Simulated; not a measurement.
# PbAu, a composed functional: a self-consistent calculation at fixed positions

Program: an electronic-structure code (development build), plane waves with its own PAW datasets. The cell is a known structure type with other elements put in, at an estimated volume, with no exact symmetry. It was generated, and needn't be a real material.

## Input

Lengths are in Å, energies in eV and positions fractional. Keys for the starting density, mixing and convergence are left out.

```yaml
crystal:
  lattice:
    - [3.57586291, 0.05829633, -0.00684409]
    - [0.05829633, 3.87004963, 0.0005696]
    - [-0.00684409, 0.0005696, 3.78947652]
  atoms:
    - { symbol: Pb, position: [0.027146, 0.047115, 0.020544] }
    - { symbol: Au, position: [0.488062, 0.592395, 0.490627] }
kpoints:
  mp_grid: { grid: [5, 5, 5], shift: [0.0, 0.5, 0.0] }
magnetization:
  spin_polarized: false
scf:
  occupations: { method: fermi_dirac }
  lower_state_search: "off"
hamiltonian:
  pseudopotentials: { kind: paw }
  xc: { exchange: r2scan, correlation: pbe }
basis:
  ecutwfc: 500
```

## Result

- Free energy: -25080.6194 eV per cell, -12540.3097 eV per atom (its zero depends on the PAW datasets)
- Energy extrapolated to zero smearing: -25080.6093 eV per cell
- Valence electrons: 33
- k-points at the start of the run: 63
- Spin: not polarised

Electrons near each atom are the smooth valence density's integral over a sphere (radii in Å: Pb 1.40, Au 1.40). The spheres may overlap, only waves up to 11 Å⁻¹ are summed, and the values aren't ionic charges.

| Atom | Electrons |
|---|---|
| Pb 1 | 11.88 |
| Au 2 | 17.73 |

Long-wave Fourier components of the smooth valence density, as its integral over the cell times exp(-iG·r), in electrons:

| h k l | d, Å | Re | Im |
|---|---|---|---|
| 0 1 0 | 3.869 | -2.94 | 5.05 |
| 0 0 1 | 3.789 | -4.84 | -2.00 |
| 1 0 0 | 3.575 | -4.79 | -2.50 |
| 0 1 1 | 2.708 | 15.3 | -8.06 |
| 0 1 -1 | 2.707 | 15.1 | -7.49 |
| 1 1 0 | 2.667 | 15.0 | -8.02 |
| 1 0 -1 | 2.605 | 16.6 | -0.09 |
| 1 0 1 | 2.595 | 16.1 | -0.47 |
| 1 -1 0 | 2.585 | 14.2 | 7.00 |
| 1 1 -1 | 2.184 | -2.15 | 2.69 |
| 1 1 1 | 2.179 | -3.18 | 0.70 |
| 1 -1 -1 | 2.139 | -1.84 | -3.21 |
| 1 -1 1 | 2.133 | -1.11 | -5.14 |
| 0 2 0 | 1.934 | 6.01 | -8.40 |

This state isn't known to be the ground state.
